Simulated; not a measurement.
# Zn2CuAu, r2SCANh: a self-consistent calculation at fixed positions

Program: an electronic-structure code (development build), plane waves with its own PAW datasets. The cell is a known structure type with other elements put in, then strained and with its atoms displaced. It was generated, and needn't be a real material.

## Input

Lengths are in Å, energies in eV and positions fractional. Keys for the starting density, mixing and convergence are left out.

```yaml
crystal:
  lattice:
    - [0.028971, 2.993431, 2.996555]
    - [2.921992, -0.084747, 3.110273]
    - [2.74524, 2.930397, 0.092005]
  atoms:
    - { symbol: Zn, position: [0.251662, 0.235543, 0.262848] }
    - { symbol: Zn, position: [0.749405, 0.732021, 0.766816] }
    - { symbol: Cu, position: [0.998961, 0.996571, 0.002825] }
    - { symbol: Au, position: [0.495622, 0.497063, 0.507427] }
kpoints:
  mp_grid: { grid: [3, 3, 3], shift: [0, 0, 0] }
magnetization:
  spin_polarized: false
scf:
  occupations: { method: fermi_dirac }
hamiltonian:
  pseudopotentials: { kind: paw }
  xc: r2scanh
basis:
  ecutwfc: 500
```

## Result

The hybrid ran on the mesh above. Its free energy and density were then corrected to a 5×5×6 mesh, by adding the change that an r2SCAN run showed between the two meshes.

- Free energy: -26443.0139 eV per cell, -6610.7535 eV per atom (its zero depends on the PAW datasets)
- Valence electrons: 62
- k-points at the start of the run: 14
- Spin: not polarised

Electrons near each atom are the smooth valence density's integral over a sphere (radii in Å: Zn 1.40, Cu 1.40, Au 1.40). The spheres may overlap, only waves up to 11 Å⁻¹ are summed, and the values aren't ionic charges.

| Atom | Electrons |
|---|---|
| Zn 1 | 11.76 |
| Zn 2 | 11.79 |
| Cu 3 | 18.86 |
| Au 4 | 18.31 |

Long-wave Fourier components of the smooth valence density, as the integral over the cell of the density times exp(-iG·r), in electrons:

| h k l | d, Å | Re | Im |
|---|---|---|---|
| 0 1 0 | 3.542 | 2.09 | 0.07 |
| 1 1 1 | 3.406 | 2.53 | 0.17 |
| 1 0 0 | 3.360 | 2.35 | -0.25 |
| 0 0 1 | 3.261 | 2.81 | 0.30 |
| 1 1 0 | 3.002 | 9.51 | -0.73 |
| 1 0 1 | 3.001 | 9.51 | 1.26 |
| 0 1 1 | 2.811 | 8.90 | -0.40 |
| 1 2 1 | 2.128 | 33.1 | 1.96 |
| 0 1 -1 | 2.127 | 32.8 | 3.57 |
| 2 1 1 | 2.118 | 33.0 | 0.43 |
| 1 -1 0 | 2.105 | 32.7 | -1.51 |
| 1 1 2 | 2.002 | 31.1 | -1.54 |
| 1 0 -1 | 1.984 | 30.8 | 1.92 |
| 1 2 0 | 1.848 | 4.97 | 0.21 |

This state isn't known to be the ground state.
